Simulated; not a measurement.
# Ti2Ge2Nd2, a composed functional: a self-consistent calculation at fixed positions

Program: an electronic-structure code (development build), plane waves with its own PAW datasets. The cell is a slab in vacuum. It was generated, and needn't be a real material.

## Input

Lengths are in Å, energies in eV and positions fractional. Keys for the starting density, mixing and convergence are left out.

```yaml
crystal:
  lattice:
    - [4.122288, 0.0, 0.0]
    - [-0.097833, 8.883663, 0.0]
    - [0.0, 0.0, 15.114004]
  atoms:
    - { symbol: Ti, position: [0.274588, 0.13036, 0.136537] }
    - { symbol: Ti, position: [0.732543, 0.018317, 0.01828] }
    - { symbol: Ge, position: [0.752461, 0.299151, 0.083479] }
    - { symbol: Ge, position: [0.262835, 0.837338, 0.074066] }
    - { symbol: Nd, position: [0.772749, 0.849497, 0.2192] }
    - { symbol: Nd, position: [0.261565, 0.500323, 0.175982] }
kpoints:
  mp_grid: { grid: [5, 2, 1], shift: [0.0, 0.5, 0.0] }
magnetization:
  spin_polarized: false
scf:
  occupations: { method: fermi_dirac, width: 0.0383 }
  lower_state_search: "off"
hamiltonian:
  pseudopotentials: { kind: paw }
  xc: { exchange: { rpbe: 0.72, rpw86: 0.28 }, correlation: pbesol }
basis:
  ecutwfc: 420
```

## Result

- Free energy: -28379.4305 eV per cell, -4729.9051 eV per atom (its zero depends on the PAW datasets)
- Energy extrapolated to zero smearing: -28379.3083 eV per cell
- Valence electrons: 80
- k-points at the start of the run: 5
- Spin: not polarised

Electrons near each atom are the smooth valence density's integral over a sphere (radii in Å: Ti 1.40, Ge 1.40, Nd 1.40). The spheres may overlap, only waves up to 11 Å⁻¹ are summed, and the values aren't ionic charges.

| Atom | Electrons |
|---|---|
| Ti 1 | 10.74 |
| Ti 2 | 10.68 |
| Ge 3 | 12.95 |
| Ge 4 | 12.93 |
| Nd 5 | 11.54 |
| Nd 6 | 11.50 |

Long-wave Fourier components of the smooth valence density, as the integral over the cell of the density times exp(-iG·r), in electrons:

| h k l | d, Å | Re | Im |
|---|---|---|---|
| 0 0 1 | 15.114 | 52.2 | -48.6 |
| 0 1 0 | 8.884 | 16.4 | -0.59 |
| 0 1 1 | 7.659 | 16.4 | -9.56 |
| 0 1 -1 | 7.659 | 12.0 | -1.09 |
| 0 0 2 | 7.557 | 5.06 | -49.7 |
| 0 1 2 | 5.756 | 5.39 | -13.0 |
| 0 1 -2 | 5.756 | 17.4 | -2.81 |
| 0 0 3 | 5.038 | -12.9 | -22.5 |
| 0 2 0 | 4.442 | -0.17 | 14.6 |
| 0 1 3 | 4.382 | -1.30 | -4.16 |
| 0 1 -3 | 4.382 | 22.3 | 8.33 |
| 0 2 1 | 4.262 | 8.31 | 9.85 |
| 0 2 -1 | 4.262 | -10.1 | 7.58 |
| 1 0 0 | 4.122 | -2.48 | -0.05 |

A later search on this cell and these settings reached a state 1.3 meV per atom lower, so the state above isn't the ground state. Spin polarisation was switched off, and a magnetic state may lie much lower.
